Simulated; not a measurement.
# Ag2Sb4F24, PBE: a self-consistent calculation at fixed positions

Program: an electronic-structure code (development build), plane waves with its own PAW datasets. The cell is a slab in vacuum. It was generated, and needn't be a real material.

## Input

Lengths are in Å, energies in eV and positions fractional. Keys for the starting density, mixing and convergence are left out.

```yaml
crystal:
  lattice:
    - [5.494365, 0.0, 0.0]
    - [2.203253, -4.768176, 0.0]
    - [0.0, 0.0, 33.28027567]
  atoms:
    - { symbol: Ag, position: [0.899092, 0.336914, 0.4586466] }
    - { symbol: Ag, position: [0.354447, 0.185719, 0.71422001] }
    - { symbol: Sb, position: [0.26455, 0.65674, 0.38926061] }
    - { symbol: Sb, position: [0.722886, 0.459583, 0.64745307] }
    - { symbol: Sb, position: [0.011353, 0.265178, 0.27122704] }
    - { symbol: Sb, position: [0.519816, 0.061691, 0.52483574] }
    - { symbol: F, position: [0.476643, 0.243168, 0.38628516] }
    - { symbol: F, position: [0.970436, 0.083719, 0.64454099] }
    - { symbol: F, position: [0.816764, 0.625664, 0.26957264] }
    - { symbol: F, position: [0.270206, 0.46313, 0.52818734] }
    - { symbol: F, position: [0.558184, 0.648186, 0.42364742] }
    - { symbol: F, position: [0.026731, 0.468042, 0.68120857] }
    - { symbol: F, position: [0.229986, 0.057076, 0.49025304] }
    - { symbol: F, position: [0.6843, 0.877371, 0.74459346] }
    - { symbol: F, position: [0.003213, 0.602573, 0.3627968] }
    - { symbol: F, position: [0.449137, 0.417884, 0.61836033] }
    - { symbol: F, position: [0.31874, 0.278539, 0.29477301] }
    - { symbol: F, position: [0.774871, 0.097538, 0.55219012] }
    - { symbol: F, position: [0.40513, 0.720526, 0.34235715] }
    - { symbol: F, position: [0.891831, 0.573148, 0.5970408] }
    - { symbol: F, position: [0.863799, 0.151723, 0.31094332] }
    - { symbol: F, position: [0.365489, 0.996065, 0.56867403] }
    - { symbol: F, position: [0.126418, 0.542562, 0.43864648] }
    - { symbol: F, position: [0.58852, 0.408779, 0.69936416] }
    - { symbol: F, position: [0.655428, 0.13479, 0.47209004] }
    - { symbol: F, position: [0.115456, 0.985646, 0.72622798] }
    - { symbol: F, position: [0.107574, 0.99449, 0.40238221] }
    - { symbol: F, position: [0.559932, 0.840764, 0.659866] }
    - { symbol: F, position: [0.22756, 0.874265, 0.25540654] }
    - { symbol: F, position: [0.6911, 0.698537, 0.5113207] }
kpoints:
  mp_grid: { grid: [4, 4, 1], shift: [0.5, 0.0, 0.0] }
magnetization:
  spin_polarized: false
scf:
  occupations: { method: gaussian, width: 0.2583 }
  lower_state_search: "off"
hamiltonian:
  pseudopotentials: { kind: paw }
  xc: pbe
efield:
  axis: 3
  dipole_correction: true
basis:
  ecutwfc: 420
```

## Result

- Free energy: -60505.5705 eV per cell, -2016.8523 eV per atom (its zero depends on the PAW datasets)
- Energy extrapolated to zero smearing: -60505.4107 eV per cell
- Valence electrons: 266
- k-points at the start of the run: 8
- Spin: not polarised

Electrons near each atom are the smooth valence density's integral over a sphere (radii in Å: Ag 1.40, Sb 1.40, F 0.96). The spheres may overlap, only waves up to 11 Å⁻¹ are summed, and the values aren't ionic charges.

| Atom | Electrons |
|---|---|
| Ag 1 | 17.92 |
| Ag 2 | 17.85 |
| Sb 3 | 14.95 |
| Sb 4 | 13.96 |
| Sb 5 | 14.34 |
| Sb 6 | 14.80 |
| F 7 | 6.68 |
| F 8 | 6.71 |
| F 9 | 6.79 |
| F 10 | 6.68 |
| F 11 | 6.72 |
| F 12 | 6.69 |
| F 13 | 6.74 |
| F 14 | 6.50 |
| F 15 | 6.78 |
| F 16 | 6.70 |
| F 17 | 6.70 |
| F 18 | 6.81 |
| F 19 | 6.76 |
| F 20 | 6.59 |
| F 21 | 6.76 |
| F 22 | 6.78 |
| F 23 | 6.73 |
| F 24 | 6.72 |
| F 25 | 6.72 |
| F 26 | 6.52 |
| F 27 | 6.90 |
| F 28 | 6.74 |
| F 29 | 6.65 |
| F 30 | 6.80 |

Long-wave Fourier components of the smooth valence density, as the integral over the cell of the density times exp(-iG·r), in electrons:

| h k l | d, Å | Re | Im |
|---|---|---|---|
| 0 0 1 | 33.280 | -163 | 3.06 |
| 0 0 2 | 16.640 | -6.79 | 0.73 |
| 0 0 3 | 11.093 | 44.6 | -15.1 |
| 0 0 4 | 8.320 | 24.5 | 28.5 |
| 0 0 5 | 6.656 | -44.1 | -20.9 |
| 0 0 6 | 5.547 | -7.02 | -6.51 |
| 1 0 0 | 4.988 | -3.37 | -5.68 |
| 1 0 1 | 4.933 | -9.99 | -31.2 |
| 1 0 -1 | 4.933 | 25.8 | 27.0 |
| 1 0 2 | 4.778 | 12.4 | 30.6 |
| 1 0 -2 | 4.778 | -35.1 | -4.77 |
| 0 1 0 | 4.768 | -6.15 | -31.9 |
| 0 0 7 | 4.754 | 23.4 | 25.8 |
| 0 1 1 | 4.720 | 20.1 | 29.1 |

This state isn't known to be the ground state.
